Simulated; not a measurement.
# In2GdPr3, PBE: a self-consistent calculation at fixed positions

Program: an electronic-structure code (development build), plane waves with its own PAW datasets. The cell is a crystal's, with a point defect. It was generated, and needn't be a real material.

## Input

Lengths are in Å, energies in eV and positions fractional. Keys for the starting density, mixing and convergence are left out.

```yaml
crystal:
  lattice:
    - [2.656754, 4.573739, 0.097141]
    - [-2.848027, 4.684171, 0.043973]
    - [0.066225, 0.10148, 6.916092]
  atoms:
    - { symbol: In, position: [0.335379, 0.339702, 0.266324] }
    - { symbol: In, position: [0.637659, 0.670523, 0.746326] }
    - { symbol: Gd, position: [0.324662, 0.364327, 0.770189] }
    - { symbol: Pr, position: [0.664073, 0.685767, 0.228237] }
    - { symbol: Pr, position: [0.017774, 0.022646, 0.000795] }
    - { symbol: Pr, position: [0.033348, 0.980604, 0.519601] }
kpoints:
  mp_grid: { grid: [4, 4, 3], shift: [0.0, 0.0, 0.0] }
magnetization:
  spin_polarized: false
scf:
  occupations: { method: fermi_dirac }
  lower_state_search: "off"
hamiltonian:
  pseudopotentials: { kind: paw }
  xc: pbe
basis:
  ecutwfc: 420
```

## Result

- Free energy: -41324.8443 eV per cell, -6887.4740 eV per atom (its zero depends on the PAW datasets)
- Energy extrapolated to zero smearing: -41323.8300 eV per cell
- Valence electrons: 83
- k-points at the start of the run: 26
- Spin: not polarised

Electrons near each atom are the smooth valence density's integral over a sphere (radii in Å: In 1.40, Gd 1.40, Pr 1.40). The spheres may overlap, only waves up to 11 Å⁻¹ are summed, and the values aren't ionic charges.

| Atom | Electrons |
|---|---|
| In 1 | 11.56 |
| In 2 | 11.60 |
| Gd 3 | 15.91 |
| Pr 4 | 10.48 |
| Pr 5 | 10.49 |
| Pr 6 | 10.45 |

Long-wave Fourier components of the smooth valence density, as its integral over the cell times exp(-iG·r), in electrons:

| h k l | d, Å | Re | Im |
|---|---|---|---|
| 0 0 1 | 6.913 | 2.14 | 6.41 |
| 0 1 0 | 4.816 | -5.43 | -2.16 |
| 1 0 0 | 4.644 | -5.26 | -8.73 |
| 1 1 0 | 4.625 | -1.31 | 2.33 |
| 0 1 -1 | 3.954 | -1.21 | 2.31 |
| 0 1 1 | 3.948 | -0.44 | -5.64 |
| 1 0 1 | 3.914 | 2.48 | -1.40 |
| 1 1 1 | 3.899 | -1.69 | 0.25 |
| 1 0 -1 | 3.799 | -3.26 | 3.05 |
| 1 1 -1 | 3.791 | -0.08 | -2.61 |
| 0 0 2 | 3.456 | -21.6 | 0.82 |
| 1 0 2 | 2.817 | 29.4 | 1.24 |
| 0 1 -2 | 2.810 | 20.3 | 5.29 |
| 1 1 2 | 2.810 | 16.6 | -8.18 |

This state isn't known to be the ground state.
